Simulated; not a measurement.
# AgO2Co, a composed functional: a self-consistent calculation at fixed positions

Program: an electronic-structure code (development build), plane waves with its own PAW datasets. The cell is a known structure type with other elements put in, at an estimated volume. It was generated, and needn't be a real material.

## Input

Lengths are in Å, energies in eV and positions fractional. Keys for the starting density, mixing and convergence are left out.

```yaml
crystal:
  lattice:
    - [2.98717405, 0.0, 0.0]
    - [-1.49358703, 2.58697062, 0.0]
    - [-1.49358703, 0.86232091, 6.0907945]
  atoms:
    - { symbol: Ag, position: [0.0, 0.0, 0.0] }
    - { symbol: O, position: [0.1112, 0.8888, 0.3336] }
    - { symbol: O, position: [0.8888, 0.1112, 0.6664] }
    - { symbol: Co, position: [0.5, 0.5, 0.5] }
kpoints:
  mp_grid: { grid: [7, 7, 3], shift: [0.5, 0.5, 0.5] }
magnetization:
  spin_polarized: false
scf:
  occupations: { method: methfessel_paxton, width: 0.2949 }
  lower_state_search: "off"
hamiltonian:
  pseudopotentials: { kind: paw }
  xc:
    exchange: { pbe: { weight: 1.0, kappa: 0.457, mu: 0.119 } }
    correlation: pbesol
basis:
  ecutwfc: 420
```

## Result

- Free energy: -13720.8034 eV per cell, -3430.2009 eV per atom (its zero depends on the PAW datasets)
- Energy extrapolated to zero smearing: -13720.8144 eV per cell
- Valence electrons: 48
- k-points at the start of the run: 44
- Spin: not polarised

Electrons near each atom are the smooth valence density's integral over a sphere (radii in Å: Ag 1.40, O 0.95, Co 1.39). The spheres may overlap, only waves up to 11 Å⁻¹ are summed, and the values aren't ionic charges.

| Atom | Electrons |
|---|---|
| Ag 1 | 18.17 |
| O 2 | 5.60 |
| O 3 | 5.60 |
| Co 4 | 17.15 |

Long-wave Fourier components of the smooth valence density, as its integral over the cell times exp(-iG·r), in electrons:

| h k l | d, Å | Re | Im |
|---|---|---|---|
| 0 0 1 | 6.091 | -4.17 | 0.00 |
| 0 0 2 | 3.045 | 20.9 | 0.00 |
| 0 1 0 | 2.561 | 5.53 | 0.00 |
| 1 0 0 | 2.561 | 5.53 | 0.00 |
| 1 -1 -1 | 2.561 | 5.53 | 0.00 |
| 0 1 1 | 2.489 | 23.3 | 0.00 |
| 1 0 -1 | 2.489 | 23.3 | 0.00 |
| 1 -1 0 | 2.489 | 23.3 | 0.00 |
| 0 1 -1 | 2.251 | 13.7 | 0.00 |
| 1 0 1 | 2.251 | 13.7 | 0.00 |
| 1 -1 -2 | 2.251 | 13.7 | 0.00 |
| 0 1 2 | 2.111 | -6.93 | 0.00 |
| 1 0 -2 | 2.111 | -6.93 | 0.00 |
| 1 -1 1 | 2.111 | -6.93 | 0.00 |

This state isn't known to be the ground state.
